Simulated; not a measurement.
# YbB2, r2SCANh: a self-consistent calculation at fixed positions

Program: an electronic-structure code (development build), plane waves with its own PAW datasets. The cell matches entry 1510855 of the Crystallography Open Database, at 0.985 times its volume per atom.

## Input

Lengths are in Å, energies in eV and positions fractional. Keys for the starting density, mixing and convergence are left out.

```yaml
crystal:
  lattice:
    - [1.616851, 2.800465, 0.0]
    - [-1.616851, 2.800465, 0.0]
    - [0.0, 0.0, 3.712444]
  atoms:
    - { symbol: Yb, position: [0.0, 0.0, 0.0] }
    - { symbol: B, position: [0.3333, 0.3334, 0.5] }
    - { symbol: B, position: [0.6666, 0.6667, 0.5] }
kpoints:
  mp_grid: { grid: [4, 4, 3], shift: [0, 0, 0] }
magnetization:
  spin_polarized: false
scf:
  occupations: { method: fermi_dirac, width: 0.0575 }
hamiltonian:
  pseudopotentials: { kind: paw }
  xc: r2scanh
basis:
  ecutwfc: 500
```

## Result

The hybrid ran on the mesh above. Its free energy and density were then corrected to a 6×6×5 mesh, by adding the change that an r2SCAN run showed between the two meshes.

- Free energy: -14117.7322 eV per cell, -4705.9107 eV per atom (its zero depends on the PAW datasets)
- Valence electrons: 30
- k-points at the start of the run: 14
- Spin: not polarised

Electrons near each atom are the smooth valence density's integral over a sphere (radii in Å: Yb 1.40, B 1.15). The spheres may overlap, only waves up to 11 Å⁻¹ are summed, and the values aren't ionic charges.

| Atom | Electrons |
|---|---|
| Yb 1 | 22.40 |
| B 2 | 3.07 |
| B 3 | 3.07 |

Long-wave Fourier components of the smooth valence density, as its integral over the cell times exp(-iG·r), in electrons:

| h k l | d, Å | Re | Im |
|---|---|---|---|
| 0 0 1 | 3.712 | 14.7 | 0.00 |
| 0 1 0 | 2.800 | 14.5 | 0.00 |
| 1 0 0 | 2.800 | 14.5 | 0.00 |
| 1 1 0 | 2.800 | 14.5 | 0.00 |
| 0 1 1 | 2.236 | 14.0 | 0.00 |
| 0 1 -1 | 2.236 | 14.0 | 0.00 |
| 1 0 1 | 2.236 | 14.0 | 0.00 |
| 1 0 -1 | 2.236 | 14.0 | 0.00 |
| 1 1 1 | 2.236 | 14.0 | 0.00 |
| 1 1 -1 | 2.236 | 14.0 | 0.00 |
| 0 0 2 | 1.856 | 11.4 | 0.00 |
| 1 -1 0 | 1.617 | 9.16 | 0.00 |
| 1 2 0 | 1.617 | 9.15 | 0.00 |
| 2 1 0 | 1.617 | 9.15 | 0.00 |

This state isn't known to be the ground state.
